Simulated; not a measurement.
# CrAl15N16, PBE: a self-consistent calculation at fixed positions

Program: an electronic-structure code (development build), plane waves with its own PAW datasets. The cell is a crystal's, with a point defect. It was generated, and needn't be a real material.

## Input

Lengths are in Å, energies in eV and positions fractional. Keys for the starting density, mixing and convergence are left out.

```yaml
crystal:
  lattice:
    - [6.18819364, 0.0, 0.0]
    - [-3.09409682, 5.35913289, 0.0]
    - [0.0, 0.0, 9.99393272]
  atoms:
    - { symbol: Cr, position: [0.166666667, 0.833333333, 0.0], spin: 3.0 }
    - { symbol: Al, position: [0.166666667, 0.833333333, 0.5] }
    - { symbol: Al, position: [0.166666667, 0.333333333, 0.0] }
    - { symbol: Al, position: [0.166666667, 0.333333333, 0.5] }
    - { symbol: Al, position: [0.666666667, 0.833333333, 0.0] }
    - { symbol: Al, position: [0.666666667, 0.833333333, 0.5] }
    - { symbol: Al, position: [0.666666667, 0.333333333, 0.0] }
    - { symbol: Al, position: [0.666666667, 0.333333333, 0.5] }
    - { symbol: Al, position: [0.333333333, 0.666666667, 0.25] }
    - { symbol: Al, position: [0.333333333, 0.666666667, 0.75] }
    - { symbol: Al, position: [0.333333333, 0.166666667, 0.25] }
    - { symbol: Al, position: [0.333333333, 0.166666667, 0.75] }
    - { symbol: Al, position: [0.833333333, 0.666666667, 0.25] }
    - { symbol: Al, position: [0.833333333, 0.666666667, 0.75] }
    - { symbol: Al, position: [0.833333333, 0.166666667, 0.25] }
    - { symbol: Al, position: [0.833333333, 0.166666667, 0.75] }
    - { symbol: "N", position: [0.166666667, 0.833333333, 0.196131253] }
    - { symbol: "N", position: [0.166666667, 0.833333333, 0.6895] }
    - { symbol: "N", position: [0.166666667, 0.333333333, 0.1895] }
    - { symbol: "N", position: [0.166666667, 0.333333333, 0.6895] }
    - { symbol: "N", position: [0.666666667, 0.833333333, 0.1895] }
    - { symbol: "N", position: [0.666666667, 0.833333333, 0.6895] }
    - { symbol: "N", position: [0.666666667, 0.333333333, 0.1895] }
    - { symbol: "N", position: [0.666666667, 0.333333333, 0.6895] }
    - { symbol: "N", position: [0.333333333, 0.666666667, 0.4395] }
    - { symbol: "N", position: [0.339190068, 0.660809932, 0.937374005] }
    - { symbol: "N", position: [0.333333333, 0.166666667, 0.4395] }
    - { symbol: "N", position: [0.339190068, 0.178380136, 0.937374005] }
    - { symbol: "N", position: [0.833333333, 0.666666667, 0.4395] }
    - { symbol: "N", position: [0.821619864, 0.660809932, 0.937374005] }
    - { symbol: "N", position: [0.833333333, 0.166666667, 0.4395] }
    - { symbol: "N", position: [0.833333333, 0.166666667, 0.9395] }
kpoints:
  mp_grid: { grid: [4, 4, 2], shift: [0.0, 0.0, 0.0] }
magnetization:
  spin_polarized: true
scf:
  occupations: { method: fermi_dirac }
hamiltonian:
  pseudopotentials: { kind: paw }
  xc: pbe
basis:
  ecutwfc: 420
```

## Result

- Free energy: -17624.5969 eV per cell, -550.7687 eV per atom (its zero depends on the PAW datasets)
- Energy extrapolated to zero smearing: -17624.5441 eV per cell
- Valence electrons: 139
- k-points at the start of the run: 8
- Spin: collinear
- Total spin moment of the cell: about 3.0 μB

Electrons near each atom are the smooth valence density's integral over a sphere (radii in Å: Cr 1.40, Al 1.40, N 1.02). The spheres may overlap, only waves up to 11 Å⁻¹ are summed, and the values aren't ionic charges. The spin moments are the program's own, from other spheres that don't overlap.

| Atom | Electrons | Spin moment, μB |
|---|---|---|
| Cr 1 | 14.07 | 2.21 |
| Al 2 | 3.48 | 0.00 |
| Al 3 | 3.57 | 0.01 |
| Al 4 | 3.49 | 0.00 |
| Al 5 | 3.57 | 0.01 |
| Al 6 | 3.49 | 0.00 |
| Al 7 | 3.57 | 0.01 |
| Al 8 | 3.49 | 0.00 |
| Al 9 | 3.52 | 0.00 |
| Al 10 | 3.52 | 0.00 |
| Al 11 | 3.52 | 0.00 |
| Al 12 | 3.52 | 0.00 |
| Al 13 | 3.52 | 0.00 |
| Al 14 | 3.52 | 0.00 |
| Al 15 | 3.49 | 0.00 |
| Al 16 | 3.49 | 0.00 |
| N 17 | 5.18 | 0.00 |
| N 18 | 5.19 | 0.00 |
| N 19 | 5.19 | 0.00 |
| N 20 | 5.19 | 0.00 |
| N 21 | 5.19 | 0.00 |
| N 22 | 5.19 | 0.00 |
| N 23 | 5.19 | 0.00 |
| N 24 | 5.19 | 0.00 |
| N 25 | 5.19 | 0.00 |
| N 26 | 5.18 | -0.01 |
| N 27 | 5.19 | 0.00 |
| N 28 | 5.18 | -0.01 |
| N 29 | 5.19 | 0.00 |
| N 30 | 5.18 | -0.01 |
| N 31 | 5.19 | 0.00 |
| N 32 | 5.19 | 0.00 |

Long-wave Fourier components of the smooth valence density, as its integral over the cell times exp(-iG·r), in electrons:

| h k l | d, Å | Re | Im |
|---|---|---|---|
| 0 0 1 | 9.994 | 10.5 | 0.11 |
| 0 1 0 | 5.359 | 4.53 | 8.54 |
| 1 0 0 | 5.359 | 4.53 | -8.54 |
| 1 -1 0 | 5.359 | -4.53 | -8.54 |
| 0 0 2 | 4.997 | 9.69 | 0.53 |
| 0 1 1 | 4.723 | 4.57 | 7.96 |
| 0 1 -1 | 4.723 | 4.29 | 8.54 |
| 1 0 1 | 4.723 | 4.29 | -8.54 |
| 1 0 -1 | 4.723 | 4.57 | -7.96 |
| 1 -1 1 | 4.723 | -4.57 | -7.96 |
| 1 -1 -1 | 4.723 | -4.29 | -8.54 |
| 0 1 2 | 3.655 | 4.25 | 7.49 |
| 0 1 -2 | 3.655 | 4.41 | 8.06 |
| 1 0 2 | 3.655 | 4.41 | -8.06 |

This state isn't known to be the ground state.
